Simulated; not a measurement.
# Bi4K4Na4, r2SCAN: a self-consistent calculation at fixed positions

Program: an electronic-structure code (development build), plane waves with its own PAW datasets. The cell is a known structure type with other elements put in, at an estimated volume, with no exact symmetry. It was generated, and needn't be a real material.

## Input

Lengths are in Å, energies in eV and positions fractional. Keys for the starting density, mixing and convergence are left out.

```yaml
crystal:
  lattice:
    - [8.41979937, -0.02468244, 0.02267748]
    - [-0.01487165, 5.12704532, -0.02332561]
    - [0.0246572, -0.04209412, 9.21477]
  atoms:
    - { symbol: Bi, position: [0.315211, 0.282243, 0.881214] }
    - { symbol: Bi, position: [0.230648, 0.85387, 0.399814] }
    - { symbol: Bi, position: [0.766848, 0.247692, 0.632629] }
    - { symbol: Bi, position: [0.697984, 0.750483, 0.08522] }
    - { symbol: K, position: [0.024296, 0.222686, 0.179458] }
    - { symbol: K, position: [0.483802, 0.748138, 0.660679] }
    - { symbol: K, position: [0.513709, 0.229856, 0.319351] }
    - { symbol: K, position: [0.037629, 0.717893, 0.808217] }
    - { symbol: Na, position: [0.118651, 0.25419, 0.567645] }
    - { symbol: Na, position: [0.369081, 0.764585, 0.124269] }
    - { symbol: Na, position: [0.652267, 0.258089, 0.929366] }
    - { symbol: Na, position: [0.862008, 0.762295, 0.41739] }
kpoints:
  mp_grid: { grid: [2, 4, 2], shift: [0.5, 0.0, 0.0] }
magnetization:
  spin_polarized: false
scf:
  occupations: { method: fermi_dirac }
  lower_state_search: "off"
hamiltonian:
  pseudopotentials: { kind: paw }
  xc: r2scan
basis:
  ecutwfc: 500
```

## Result

- Free energy: -61771.4402 eV per cell, -5147.6200 eV per atom (its zero depends on the PAW datasets)
- Energy extrapolated to zero smearing: -61771.2434 eV per cell
- Valence electrons: 132
- k-points at the start of the run: 8
- Spin: not polarised

Electrons near each atom are the smooth valence density's integral over a sphere (radii in Å: Bi 1.40, K 1.40, Na 1.40). The spheres may overlap, only waves up to 11 Å⁻¹ are summed, and the values aren't ionic charges.

| Atom | Electrons |
|---|---|
| Bi 1 | 12.90 |
| Bi 2 | 13.02 |
| Bi 3 | 12.92 |
| Bi 4 | 12.93 |
| K 5 | 7.85 |
| K 6 | 7.87 |
| K 7 | 7.87 |
| K 8 | 7.85 |
| Na 9 | 8.37 |
| Na 10 | 8.39 |
| Na 11 | 8.43 |
| Na 12 | 8.26 |

Long-wave Fourier components of the smooth valence density, as its integral over the cell times exp(-iG·r), in electrons:

| h k l | d, Å | Re | Im |
|---|---|---|---|
| 0 0 1 | 9.214 | -1.25 | 1.17 |
| 1 0 0 | 8.420 | -6.01 | -1.40 |
| 1 0 1 | 6.232 | -17.4 | 5.05 |
| 1 0 -1 | 6.199 | -12.1 | 2.99 |
| 0 1 0 | 5.127 | 6.42 | -2.13 |
| 0 0 2 | 4.607 | 6.01 | -1.62 |
| 0 1 -1 | 4.497 | -26.2 | 9.02 |
| 0 1 1 | 4.463 | 10.7 | -9.97 |
| 1 -1 0 | 4.390 | -1.19 | -3.50 |
| 1 1 0 | 4.368 | 2.65 | -5.41 |
| 2 0 0 | 4.210 | -15.9 | -3.31 |
| 1 0 2 | 4.051 | 18.8 | 5.56 |
| 1 0 -2 | 4.033 | -18.8 | 3.91 |
| 1 -1 1 | 3.980 | 8.76 | -0.30 |

This state isn't known to be the ground state.
